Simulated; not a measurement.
# Mg2F4, a composed functional: a self-consistent calculation at fixed positions

Program: an electronic-structure code (development build), plane waves with its own PAW datasets. The cell is strained, with displaced atoms. It was generated, and needn't be a real material.

## Input

Lengths are in Å, energies in eV and positions fractional. Keys for the starting density, mixing and convergence are left out.

```yaml
crystal:
  lattice:
    - [4.670249, -0.009713, 0.036292]
    - [-0.009713, 4.73812, 0.002515]
    - [0.023948, 0.001659, 3.070055]
  atoms:
    - { symbol: Mg, position: [0.003757, 0.998825, 0.990494] }
    - { symbol: Mg, position: [0.511909, 0.500287, 0.5115] }
    - { symbol: F, position: [0.310096, 0.320592, 0.006314] }
    - { symbol: F, position: [0.191971, 0.795913, 0.501138] }
    - { symbol: F, position: [0.688365, 0.690458, 0.007029] }
    - { symbol: F, position: [0.802712, 0.21102, 0.508683] }
kpoints:
  mp_grid: { grid: [4, 4, 6], shift: [0.5, 0.0, 0.0] }
magnetization:
  spin_polarized: false
scf:
  occupations: { method: fermi_dirac }
  lower_state_search: "off"
hamiltonian:
  pseudopotentials: { kind: paw }
  xc: { exchange: r2scan, correlation: pbesol }
basis:
  ecutwfc: 500
```

## Result

- Free energy: -7113.3122 eV per cell, -1185.5520 eV per atom (its zero depends on the PAW datasets)
- Energy extrapolated to zero smearing: -7113.3122 eV per cell
- Valence electrons: 48
- k-points at the start of the run: 48
- Spin: not polarised

Electrons near each atom are the smooth valence density's integral over a sphere (radii in Å: Mg 1.40, F 0.96). The spheres may overlap, only waves up to 11 Å⁻¹ are summed, and the values aren't ionic charges.

| Atom | Electrons |
|---|---|
| Mg 1 | 9.49 |
| Mg 2 | 9.96 |
| F 3 | 6.82 |
| F 4 | 6.81 |
| F 5 | 6.83 |
| F 6 | 6.81 |

Long-wave Fourier components of the smooth valence density, as its integral over the cell times exp(-iG·r), in electrons:

| h k l | d, Å | Re | Im |
|---|---|---|---|
| 0 1 0 | 4.738 | -1.77 | 0.17 |
| 1 0 0 | 4.670 | -0.42 | 0.46 |
| 1 -1 0 | 3.333 | 16.8 | -0.68 |
| 1 1 0 | 3.319 | 18.1 | -0.49 |
| 0 0 1 | 3.070 | 0.00 | 0.82 |
| 1 0 1 | 2.584 | 5.71 | -0.54 |
| 0 1 1 | 2.578 | 6.76 | 0.40 |
| 0 1 -1 | 2.575 | 6.24 | 0.07 |
| 1 0 -1 | 2.547 | 6.17 | -0.90 |
| 0 2 0 | 2.369 | -1.87 | 0.89 |
| 2 0 0 | 2.335 | -1.34 | -1.56 |
| 1 -1 1 | 2.270 | 16.6 | 1.12 |
| 1 1 1 | 2.267 | -15.5 | 2.00 |
| 1 -1 -1 | 2.246 | 16.6 | 0.71 |

This state isn't known to be the ground state.
